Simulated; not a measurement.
# DyRu3, PBE: a self-consistent calculation at fixed positions

Program: an electronic-structure code (development build), plane waves with its own PAW datasets. The cell is a known structure type with other elements put in, at an estimated volume. It was generated, and needn't be a real material.

## Input

Lengths are in Å, energies in eV and positions fractional. Keys for the starting density, mixing and convergence are left out.

```yaml
crystal:
  lattice:
    - [3.906935, 0.0, 0.0]
    - [0.0, 3.906935, 0.0]
    - [0.0, 0.0, 3.906935]
  atoms:
    - { symbol: Dy, position: [0.0, 0.0, 0.0] }
    - { symbol: Ru, position: [0.0, 0.5, 0.5] }
    - { symbol: Ru, position: [0.5, 0.0, 0.5] }
    - { symbol: Ru, position: [0.5, 0.5, 0.0] }
kpoints:
  mp_grid: { grid: [5, 5, 5], shift: [0.5, 0.5, 0.5] }
magnetization:
  spin_polarized: false
scf:
  occupations: { method: fermi_dirac }
  lower_state_search: "off"
hamiltonian:
  pseudopotentials: { kind: paw }
  xc: pbe
basis:
  ecutwfc: 420
```

## Result

- Free energy: -28237.2215 eV per cell, -7059.3054 eV per atom (its zero depends on the PAW datasets)
- Energy extrapolated to zero smearing: -28236.9293 eV per cell
- Valence electrons: 68
- k-points at the start of the run: 10
- Spin: not polarised

Electrons near each atom are the smooth valence density's integral over a sphere (radii in Å: Dy 1.40, Ru 1.40). The spheres may overlap, only waves up to 11 Å⁻¹ are summed, and the values aren't ionic charges.

| Atom | Electrons |
|---|---|
| Dy 1 | 18.56 |
| Ru 2 | 15.33 |
| Ru 3 | 15.33 |
| Ru 4 | 15.33 |

Long-wave Fourier components of the smooth valence density, as its integral over the cell times exp(-iG·r), in electrons:

| h k l | d, Å | Re | Im |
|---|---|---|---|
| 0 0 1 | 3.907 | 3.21 | 0.00 |
| 0 1 0 | 3.907 | 3.21 | 0.00 |
| 1 0 0 | 3.907 | 3.21 | 0.00 |
| 0 1 1 | 2.763 | 2.97 | 0.00 |
| 0 1 -1 | 2.763 | 2.97 | 0.00 |
| 1 0 1 | 2.763 | 2.97 | 0.00 |
| 1 0 -1 | 2.763 | 2.97 | 0.00 |
| 1 1 0 | 2.763 | 2.97 | 0.00 |
| 1 -1 0 | 2.763 | 2.97 | 0.00 |
| 1 1 1 | 2.256 | 30.6 | 0.00 |
| 1 1 -1 | 2.256 | 30.6 | 0.00 |
| 1 -1 1 | 2.256 | 30.6 | 0.00 |
| 1 -1 -1 | 2.256 | 30.6 | 0.00 |
| 0 0 2 | 1.954 | 24.8 | 0.00 |

This state isn't known to be the ground state.
